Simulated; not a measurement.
# Fe2C2N6, PBE with on-site exact exchange: a self-consistent calculation at fixed positions

Program: an electronic-structure code (development build), plane waves with its own PAW datasets. The cell is a known structure type with other elements put in, at an estimated volume. It was generated, and needn't be a real material.

## Input

Lengths are in Å, energies in eV and positions fractional. Keys for the starting density, mixing and convergence are left out.

```yaml
crystal:
  lattice:
    - [2.35902723, 4.08595147, 0.0]
    - [-2.35902723, 4.08595147, 0.0]
    - [0.0, -2.72396764, 5.15641137]
  atoms:
    - { symbol: Fe, position: [0.0, 0.0, 0.0] }
    - { symbol: Fe, position: [0.5, 0.5, 0.5] }
    - { symbol: C, position: [0.25, 0.25, 0.75] }
    - { symbol: C, position: [0.75, 0.75, 0.25] }
    - { symbol: "N", position: [0.5243, 0.9757, 0.75] }
    - { symbol: "N", position: [0.25, 0.5243, 0.75] }
    - { symbol: "N", position: [0.9757, 0.25, 0.75] }
    - { symbol: "N", position: [0.4757, 0.0243, 0.25] }
    - { symbol: "N", position: [0.75, 0.4757, 0.25] }
    - { symbol: "N", position: [0.0243, 0.75, 0.25] }
kpoints:
  mp_grid: { grid: [5, 5, 4], shift: [0.0, 0.0, 0.0] }
magnetization:
  spin_polarized: true
scf:
  occupations: { method: fermi_dirac }
hamiltonian:
  pseudopotentials: { kind: paw }
  xc: pbe
  hubbard:
    projectors: all-electron-ortho-atomic
    sites: [{ species: Fe, l: d, exx: { coeff: 0.13 } }]
basis:
  ecutwfc: 420
```

## Result

- Free energy: -11750.8629 eV per cell, -1175.0863 eV per atom (its zero depends on the PAW datasets)
- Energy extrapolated to zero smearing: -11750.7983 eV per cell
- Valence electrons: 70
- k-points at the start of the run: 33
- Spin: collinear
- Total spin moment of the cell: about 6.1 μB

Electrons near each atom are the smooth valence density's integral over a sphere (radii in Å: Fe 1.40, C 1.06, N 1.02). The spheres may overlap, only waves up to 11 Å⁻¹ are summed, and the values aren't ionic charges. The spin moments are the program's own, from other spheres that don't overlap.

| Atom | Electrons | Spin moment, μB |
|---|---|---|
| Fe 1 | 15.29 | 3.58 |
| Fe 2 | 15.29 | 3.58 |
| C 3 | 5.75 | 0.02 |
| C 4 | 5.75 | 0.02 |
| N 5 | 5.15 | -0.13 |
| N 6 | 5.15 | -0.13 |
| N 7 | 5.15 | -0.13 |
| N 8 | 5.15 | -0.13 |
| N 9 | 5.15 | -0.13 |
| N 10 | 5.15 | -0.13 |

Long-wave Fourier components of the smooth valence density, as its integral over the cell times exp(-iG·r), in electrons:

| h k l | d, Å | Re | Im |
|---|---|---|---|
| 0 1 -1 | 3.613 | 14.1 | 0.00 |
| 1 0 -1 | 3.613 | 14.1 | 0.00 |
| 1 1 0 | 3.613 | 14.1 | 0.00 |
| 1 1 -2 | 2.809 | 29.8 | 0.00 |
| 0 1 1 | 2.809 | 29.8 | 0.00 |
| 1 0 1 | 2.809 | 29.8 | 0.00 |
| 0 0 2 | 2.578 | -0.94 | 0.00 |
| 1 2 -1 | 2.359 | 15.6 | 0.00 |
| 1 -1 0 | 2.359 | 15.6 | 0.00 |
| 2 1 -1 | 2.359 | 15.6 | 0.00 |
| 1 2 0 | 2.145 | -10.7 | 0.00 |
| 1 2 -2 | 2.145 | 10.7 | 0.00 |
| 1 -1 1 | 2.145 | -10.7 | 0.00 |
| 1 -1 -1 | 2.145 | 10.7 | 0.00 |

This state isn't known to be the ground state.
